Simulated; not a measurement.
# Ge8Mo2La2, r2SCAN: a self-consistent calculation at fixed positions

Program: an electronic-structure code (development build), plane waves with its own PAW datasets. The cell is a known structure type with other elements put in, at an estimated volume. It was generated, and needn't be a real material.

## Input

Lengths are in Å, energies in eV and positions fractional. Keys for the starting density, mixing and convergence are left out.

```yaml
crystal:
  lattice:
    - [4.397867, 5.677663, 0.0]
    - [4.397867, -5.677663, 0.0]
    - [0.0, 0.0, -4.433727]
  atoms:
    - { symbol: Ge, position: [0.379, 0.379, 0.5] }
    - { symbol: Ge, position: [0.621, 0.621, 0.5] }
    - { symbol: Mo, position: [0.1708, 0.1708, 0.0] }
    - { symbol: Mo, position: [0.8292, 0.8292, 0.0] }
    - { symbol: Ge, position: [0.093, 0.907, 0.5] }
    - { symbol: Ge, position: [0.907, 0.093, 0.5] }
    - { symbol: Ge, position: [0.389, 0.079, 0.5] }
    - { symbol: Ge, position: [0.611, 0.921, 0.5] }
    - { symbol: Ge, position: [0.079, 0.389, 0.5] }
    - { symbol: Ge, position: [0.921, 0.611, 0.5] }
    - { symbol: La, position: [0.3021, 0.6979, 0.0] }
    - { symbol: La, position: [0.6979, 0.3021, 0.0] }
kpoints:
  mp_grid: { grid: [3, 3, 4], shift: [0.0, 0.0, 0.5] }
magnetization:
  spin_polarized: false
scf:
  occupations: { method: gaussian, width: 0.0403 }
  lower_state_search: "off"
hamiltonian:
  pseudopotentials: { kind: paw }
  xc: r2scan
basis:
  ecutwfc: 500
```

## Result

- Free energy: -56881.4990 eV per cell, -4740.1249 eV per atom (its zero depends on the PAW datasets)
- Energy extrapolated to zero smearing: -56881.4943 eV per cell
- Valence electrons: 162
- k-points at the start of the run: 8
- Spin: not polarised

Electrons near each atom are the smooth valence density's integral over a sphere (radii in Å: Ge 1.40, Mo 1.40, La 1.40). The spheres may overlap, only waves up to 11 Å⁻¹ are summed, and the values aren't ionic charges.

| Atom | Electrons |
|---|---|
| Ge 1 | 13.85 |
| Ge 2 | 13.85 |
| Mo 3 | 12.49 |
| Mo 4 | 12.49 |
| Ge 5 | 13.92 |
| Ge 6 | 13.92 |
| Ge 7 | 13.80 |
| Ge 8 | 13.80 |
| Ge 9 | 13.80 |
| Ge 10 | 13.80 |
| La 11 | 8.20 |
| La 12 | 8.20 |

Long-wave Fourier components of the smooth valence density, as its integral over the cell times exp(-iG·r), in electrons:

| h k l | d, Å | Re | Im |
|---|---|---|---|
| 0 1 0 | 6.954 | 11.9 | 0.00 |
| 1 0 0 | 6.954 | 11.9 | 0.00 |
| 1 -1 0 | 5.678 | 27.0 | 0.00 |
| 0 0 1 | 4.434 | -58.2 | 0.00 |
| 1 1 0 | 4.398 | -19.4 | 0.00 |
| 0 1 1 | 3.739 | 0.70 | 0.00 |
| 0 1 -1 | 3.739 | 0.70 | 0.00 |
| 1 0 1 | 3.739 | 0.70 | 0.00 |
| 1 0 -1 | 3.739 | 0.70 | 0.00 |
| 1 -1 1 | 3.494 | -3.75 | 0.00 |
| 1 -1 -1 | 3.494 | -3.75 | 0.00 |
| 1 -2 0 | 3.477 | -6.40 | 0.00 |
| 2 -1 0 | 3.477 | -6.40 | 0.00 |
| 0 2 0 | 3.477 | 6.85 | 0.00 |

This state isn't known to be the ground state.
